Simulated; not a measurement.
# F2YCu, HSE06: a self-consistent calculation at fixed positions

Program: an electronic-structure code (development build), plane waves with its own PAW datasets. The cell is a known structure type with other elements put in, at an estimated volume. It was generated, and needn't be a real material.

## Input

Lengths are in Å, energies in eV and positions fractional. Keys for the starting density, mixing and convergence are left out.

```yaml
crystal:
  lattice:
    - [0.0, 3.098991, 0.0]
    - [3.35165, -1.549495, 0.0]
    - [2.000895, 0.0, -6.162874]
  atoms:
    - { symbol: F, position: [0.1457, 0.2914, 0.301] }
    - { symbol: F, position: [0.8543, 0.7086, 0.699] }
    - { symbol: "Y", position: [0.0, 0.0, 0.0] }
    - { symbol: Cu, position: [0.5, 0.0, 0.5] }
kpoints:
  mp_grid: { grid: [4, 4, 2], shift: [0, 0, 0] }
magnetization:
  spin_polarized: false
scf:
  occupations: { method: fermi_dirac }
hamiltonian:
  pseudopotentials: { kind: paw }
  xc: hse06
basis:
  ecutwfc: 420
```

## Result

The hybrid ran on the mesh above. Its free energy and density were then corrected to a 6×6×3 mesh, by adding the change that a PBE run showed between the two meshes.

- Free energy: -12091.3850 eV per cell, -3022.8462 eV per atom (its zero depends on the PAW datasets)
- Valence electrons: 44
- k-points at the start of the run: 14
- Spin: not polarised

Electrons near each atom are the smooth valence density's integral over a sphere (radii in Å: F 0.96, Y 1.40, Cu 1.40). The spheres may overlap, only waves up to 11 Å⁻¹ are summed, and the values aren't ionic charges.

| Atom | Electrons |
|---|---|
| F 1 | 6.74 |
| F 2 | 6.74 |
| Y 3 | 8.86 |
| Cu 4 | 18.57 |

Long-wave Fourier components of the smooth valence density, as its integral over the cell times exp(-iG·r), in electrons:

| h k l | d, Å | Re | Im |
|---|---|---|---|
| 0 0 1 | 6.163 | -13.0 | 0.00 |
| 0 1 1 | 3.274 | -19.1 | 0.00 |
| 0 1 0 | 3.188 | 17.7 | 0.00 |
| 0 0 2 | 3.081 | 11.7 | 0.00 |
| 1 -1 0 | 2.787 | -3.21 | 0.00 |
| 1 0 0 | 2.787 | -3.21 | 0.00 |
| 1 0 1 | 2.679 | 8.60 | 0.00 |
| 1 -1 -1 | 2.679 | 8.60 | 0.00 |
| 0 1 2 | 2.665 | 26.4 | 0.00 |
| 0 1 -1 | 2.530 | 0.87 | 0.00 |
| 1 0 -1 | 2.420 | 22.4 | 0.00 |
| 1 -1 1 | 2.420 | 22.4 | 0.00 |
| 1 0 2 | 2.222 | -9.25 | 0.00 |
| 1 -1 -2 | 2.222 | -9.25 | 0.00 |

This state isn't known to be the ground state.
